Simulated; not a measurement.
# Ta2Te4, r2SCAN: a self-consistent calculation at fixed positions

Program: an electronic-structure code (development build), plane waves with its own PAW datasets. The cell is a known structure type with other elements put in, then strained and with its atoms displaced. It was generated, and needn't be a real material.

## Input

Lengths are in Å, energies in eV and positions fractional. Keys for the starting density, mixing and convergence are left out.

```yaml
crystal:
  lattice:
    - [1.852698, 3.075014, 0.038696]
    - [-1.781218, 3.033745, 0.029845]
    - [0.035155, 0.157172, 13.862496]
  atoms:
    - { symbol: Ta, position: [0.301597, 0.379793, 0.26251] }
    - { symbol: Ta, position: [0.718533, 0.564178, 0.744507] }
    - { symbol: Te, position: [0.381034, 0.318853, 0.616536] }
    - { symbol: Te, position: [0.673441, 0.605008, 0.12901] }
    - { symbol: Te, position: [0.237614, 0.309712, 0.877317] }
    - { symbol: Te, position: [0.602593, 0.733567, 0.364564] }
kpoints:
  mp_grid: { grid: [6, 6, 2], shift: [0.5, 0.5, 0.0] }
magnetization:
  spin_polarized: false
scf:
  occupations: { method: methfessel_paxton, width: 0.1305 }
  lower_state_search: "off"
hamiltonian:
  pseudopotentials: { kind: paw }
  xc: r2scan
basis:
  ecutwfc: 500
```

## Result

- Free energy: -47867.3780 eV per cell, -7977.8963 eV per atom (its zero depends on the PAW datasets)
- Energy extrapolated to zero smearing: -47867.3749 eV per cell
- Valence electrons: 90
- k-points at the start of the run: 36
- Spin: not polarised

Electrons near each atom are the smooth valence density's integral over a sphere (radii in Å: Ta 1.40, Te 1.40). The spheres may overlap, only waves up to 11 Å⁻¹ are summed, and the values aren't ionic charges.

| Atom | Electrons |
|---|---|
| Ta 1 | 11.68 |
| Ta 2 | 11.35 |
| Te 3 | 14.33 |
| Te 4 | 14.28 |
| Te 5 | 14.30 |
| Te 6 | 14.63 |

Long-wave Fourier components of the smooth valence density, as the integral over the cell of the density times exp(-iG·r), in electrons:

| h k l | d, Å | Re | Im |
|---|---|---|---|
| 0 0 1 | 13.860 | -1.36 | -1.70 |
| 0 0 2 | 6.930 | -22.9 | 0.94 |
| 0 0 3 | 4.620 | 3.01 | 4.06 |
| 0 0 4 | 3.465 | -26.6 | -4.63 |
| 1 0 0 | 3.154 | -22.5 | -1.68 |
| 0 1 0 | 3.091 | -27.5 | -4.29 |
| 1 0 1 | 3.086 | 16.5 | 6.04 |
| 1 0 -1 | 3.065 | -0.50 | -5.34 |
| 1 1 0 | 3.053 | -23.0 | -6.15 |
| 0 1 1 | 3.022 | 12.6 | -2.03 |
| 0 1 -1 | 3.012 | -19.5 | -1.67 |
| 1 1 1 | 2.996 | -10.2 | -7.94 |
| 1 1 -1 | 2.968 | 6.26 | -3.99 |
| 1 0 2 | 2.888 | 10.5 | 1.82 |

This state isn't known to be the ground state.
